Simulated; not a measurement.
# F6FeSn, PBE +U with spin-orbit coupling: a self-consistent calculation at fixed positions

Program: an electronic-structure code (development build), plane waves with its own PAW datasets. The cell is strained, with displaced atoms. It was generated, and needn't be a real material.

## Input

Lengths are in Å, energies in eV and positions fractional. Keys for the starting density, mixing and convergence are left out.

```yaml
crystal:
  lattice:
    - [5.395326, -0.002142, -0.02259]
    - [-2.699518, 4.647961, 0.030766]
    - [-2.718375, 1.570033, 4.811416]
  atoms:
    - { symbol: F, position: [0.408546, 0.977913, 0.247916] }
    - { symbol: F, position: [0.01456, 0.19652, 0.252738] }
    - { symbol: F, position: [0.801558, 0.588357, 0.252518] }
    - { symbol: F, position: [0.575578, 0.00534, 0.742083] }
    - { symbol: F, position: [0.963145, 0.788859, 0.750902] }
    - { symbol: F, position: [0.199382, 0.413159, 0.75516] }
    - { symbol: Fe, position: [0.470114, 0.507154, 0.452295], spin: 4, spin_axis: [-0.47318, 0.27329, 0.83751] }
    - { symbol: Sn, position: [0.990174, 0.982151, 0.97251] }
kpoints:
  mp_grid: { grid: [4, 4, 4], shift: [0.5, 0.5, 0.5] }
magnetization:
  noncollinear: true
  spin_orbit: true
scf:
  occupations: { method: fermi_dirac }
hamiltonian:
  pseudopotentials: { kind: paw_fr }
  xc: pbe
  hubbard:
    projectors: all-electron-ortho-atomic
    sites: [{ species: Fe, l: d, u: 2.88, j: 0.91 }]
basis:
  ecutwfc: 420
```

## Result

- Free energy: -15356.2468 eV per cell, -1919.5308 eV per atom (its zero depends on the PAW datasets)
- Energy extrapolated to zero smearing: -15356.2468 eV per cell
- Valence electrons: 72
- k-points at the start of the run: 64
- Spin: spinor wavefunctions
- Total spin moment of the cell: about (-3.2, -1.2, -1.3) μB

Electrons near each atom are the smooth valence density's integral over a sphere (radii in Å: F 0.96, Fe 1.40, Sn 1.40). The spheres may overlap, only waves up to 11 Å⁻¹ are summed, and the values aren't ionic charges. The spin moments are the program's own, under a smooth weight round each atom that overlaps its neighbours', so an atom can show some of a neighbour's spin and they needn't add up to the total.

| Atom | Electrons | Spin moment (x, y, z), μB |
|---|---|---|
| F 1 | 6.66 | -0.04, -0.01, -0.01 |
| F 2 | 6.62 | -0.08, -0.03, -0.03 |
| F 3 | 6.67 | -0.04, -0.02, -0.02 |
| F 4 | 6.67 | -0.02, -0.01, -0.01 |
| F 5 | 6.71 | -0.02, -0.01, -0.01 |
| F 6 | 6.66 | -0.02, -0.01, -0.01 |
| Fe 7 | 14.41 | -2.88, -1.05, -1.19 |
| Sn 8 | 12.52 | 0.00, 0.00, 0.00 |

Eigenvalues of the Hubbard occupation matrices (spin and orbital together):

- Fe 7 3d: 0.02 0.02 0.05 0.08 1.00 1.00 1.00 1.00 1.00 1.00

Long-wave Fourier components of the smooth valence density, as its integral over the cell times exp(-iG·r), in electrons:

| h k l | d, Å | Re | Im |
|---|---|---|---|
| 0 0 1 | 4.793 | -2.53 | -2.17 |
| 1 -1 -1 | 4.454 | 3.45 | -1.63 |
| 1 0 0 | 4.433 | 2.86 | -1.52 |
| 0 1 0 | 4.411 | 2.50 | 2.56 |
| 1 0 -1 | 3.919 | 18.5 | -2.38 |
| 0 1 1 | 3.918 | 16.6 | 5.32 |
| 1 -1 0 | 3.895 | 18.6 | 2.61 |
| 1 -1 -2 | 2.864 | 19.9 | -7.87 |
| 1 0 1 | 2.843 | 20.2 | 6.14 |
| 0 1 -1 | 2.832 | 21.2 | -3.71 |
| 2 -1 -1 | 2.698 | 1.87 | -0.88 |
| 1 -2 -1 | 2.687 | 6.98 | -3.13 |
| 1 1 0 | 2.686 | 2.82 | 2.14 |
| 0 1 2 | 2.455 | -6.40 | -3.90 |

This state isn't known to be the ground state.
